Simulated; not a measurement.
# As2Te6, ωPBEh: a self-consistent calculation at fixed positions

Program: an electronic-structure code (development build), plane waves with its own PAW datasets. The cell is a known structure type with other elements put in, then strained and with its atoms displaced. It was generated, and needn't be a real material.

## Input

Lengths are in Å, energies in eV and positions fractional. Keys for the starting density, mixing and convergence are left out.

```yaml
crystal:
  lattice:
    - [3.305394, 5.779984, -0.027124]
    - [-3.340765, 5.800405, 0.007399]
    - [-0.022432, -3.871418, 6.583833]
  atoms:
    - { symbol: As, position: [0.200781, 0.20464, 0.615837] }
    - { symbol: As, position: [0.801403, 0.820118, 0.43805] }
    - { symbol: Te, position: [0.425276, 0.078272, 0.244305] }
    - { symbol: Te, position: [0.77004, 0.400476, 0.226519] }
    - { symbol: Te, position: [0.062451, 0.732605, 0.246144] }
    - { symbol: Te, position: [0.572395, 0.92978, 0.739858] }
    - { symbol: Te, position: [0.258076, 0.548715, 0.752373] }
    - { symbol: Te, position: [0.943777, 0.23693, 0.750992] }
kpoints:
  mp_grid: { grid: [2, 2, 2], shift: [0, 0, 0] }
magnetization:
  spin_polarized: false
scf:
  occupations: { method: fermi_dirac }
hamiltonian:
  pseudopotentials: { kind: paw }
  xc: wpbeh
basis:
  ecutwfc: 420
```

## Result

The hybrid ran on the mesh above. Its free energy and density were then corrected to a 3×3×3 mesh, by adding the change that a PBE run showed between the two meshes.

- Free energy: -51593.2072 eV per cell, -6449.1509 eV per atom (its zero depends on the PAW datasets)
- Valence electrons: 126
- k-points at the start of the run: 8
- Spin: not polarised

Electrons near each atom are the smooth valence density's integral over a sphere (radii in Å: As 1.40, Te 1.40). The spheres may overlap, only waves up to 11 Å⁻¹ are summed, and the values aren't ionic charges.

| Atom | Electrons |
|---|---|
| As 1 | 14.83 |
| As 2 | 14.20 |
| Te 3 | 14.01 |
| Te 4 | 13.93 |
| Te 5 | 14.01 |
| Te 6 | 14.16 |
| Te 7 | 14.22 |
| Te 8 | 14.21 |

Long-wave Fourier components of the smooth valence density, as its integral over the cell times exp(-iG·r), in electrons:

| h k l | d, Å | Re | Im |
|---|---|---|---|
| 0 0 1 | 6.577 | -20.3 | 4.04 |
| 1 1 -1 | 5.561 | 9.01 | -0.85 |
| 0 1 0 | 5.557 | 9.08 | -5.14 |
| 1 0 0 | 5.503 | 9.97 | -0.82 |
| 1 0 -1 | 4.990 | -22.8 | 0.01 |
| 1 1 0 | 4.986 | -25.5 | 3.56 |
| 0 1 -1 | 4.971 | -24.7 | -3.96 |
| 0 1 1 | 3.766 | 4.89 | -1.60 |
| 1 1 -2 | 3.761 | 12.7 | -1.48 |
| 1 0 1 | 3.724 | 10.1 | -1.88 |
| 1 2 -1 | 3.347 | -8.51 | -2.46 |
| 2 1 -1 | 3.329 | -8.99 | 1.96 |
| 1 -1 0 | 3.323 | -7.99 | 4.40 |
| 0 0 2 | 3.288 | -51.1 | -8.11 |

This state isn't known to be the ground state.
